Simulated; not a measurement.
# ClBi2O4Mo, PBE with spin-orbit coupling: a self-consistent calculation at fixed positions

Program: an electronic-structure code (development build), plane waves with its own PAW datasets. The cell is a known structure type with other elements put in, at an estimated volume. It was generated, and needn't be a real material.

## Input

Lengths are in Å, energies in eV and positions fractional. Keys for the starting density, mixing and convergence are left out.

```yaml
crystal:
  lattice:
    - [3.734264, 0.0, 0.0]
    - [0.0, 3.734264, 0.0]
    - [0.0, 0.0, 8.641176]
  atoms:
    - { symbol: Cl, position: [0.0, 0.0, 0.5] }
    - { symbol: Bi, position: [0.5, 0.5, 0.7194] }
    - { symbol: Bi, position: [0.5, 0.5, 0.2806] }
    - { symbol: O, position: [0.5, 0.0, 0.847] }
    - { symbol: O, position: [0.0, 0.5, 0.847] }
    - { symbol: O, position: [0.5, 0.0, 0.153] }
    - { symbol: O, position: [0.0, 0.5, 0.153] }
    - { symbol: Mo, position: [0.0, 0.0, 0.0], spin: 2, spin_axis: [1.0, 0.0, 0.0] }
kpoints:
  mp_grid: { grid: [5, 5, 2], shift: [0.0, 0.0, 0.0] }
magnetization:
  noncollinear: true
  spin_orbit: true
scf:
  occupations: { method: fermi_dirac, width: 0.0238 }
hamiltonian:
  pseudopotentials: { kind: paw_fr }
  xc: pbe
basis:
  ecutwfc: 420
```

## Result

- Free energy: -33181.5060 eV per cell, -4147.6882 eV per atom (its zero depends on the PAW datasets)
- Energy extrapolated to zero smearing: -33181.5016 eV per cell
- Valence electrons: 75
- k-points at the start of the run: 18
- Spin: spinor wavefunctions
- Total spin moment of the cell: about (1.2, 0.0, 0.0) μB

Electrons near each atom are the smooth valence density's integral over a sphere (radii in Å: Cl 1.28, Bi 1.40, O 0.95, Mo 1.40). The spheres may overlap, only waves up to 11 Å⁻¹ are summed, and the values aren't ionic charges. The spin moments are the program's own, under a smooth weight round each atom that overlaps its neighbours', so an atom can show some of a neighbour's spin and they needn't add up to the total.

| Atom | Electrons | Spin moment (x, y, z), μB |
|---|---|---|
| Cl 1 | 6.22 | 0.00, 0.00, 0.00 |
| Bi 2 | 12.95 | 0.01, 0.00, 0.00 |
| Bi 3 | 12.95 | 0.01, 0.00, 0.00 |
| O 4 | 5.70 | 0.05, 0.00, 0.00 |
| O 5 | 5.70 | 0.05, 0.00, 0.00 |
| O 6 | 5.70 | 0.05, 0.00, 0.00 |
| O 7 | 5.70 | 0.05, 0.00, 0.00 |
| Mo 8 | 12.34 | 0.86, 0.00, 0.00 |

Long-wave Fourier components of the smooth valence density, as its integral over the cell times exp(-iG·r), in electrons:

| h k l | d, Å | Re | Im |
|---|---|---|---|
| 0 0 1 | 8.641 | 14.4 | 0.00 |
| 0 0 2 | 4.321 | -11.4 | 0.00 |
| 0 1 0 | 3.734 | -5.41 | 0.00 |
| 1 0 0 | 3.734 | -5.41 | 0.00 |
| 0 1 1 | 3.428 | 7.95 | 0.00 |
| 0 1 -1 | 3.428 | 7.95 | 0.00 |
| 1 0 1 | 3.428 | 7.95 | 0.00 |
| 1 0 -1 | 3.428 | 7.95 | 0.00 |
| 0 0 3 | 2.880 | -4.45 | 0.00 |
| 0 1 2 | 2.825 | 24.0 | 0.00 |
| 0 1 -2 | 2.825 | 24.0 | 0.00 |
| 1 0 2 | 2.825 | 24.0 | 0.00 |
| 1 0 -2 | 2.825 | 24.0 | 0.00 |
| 1 1 0 | 2.640 | 6.79 | 0.00 |

This state isn't known to be the ground state.
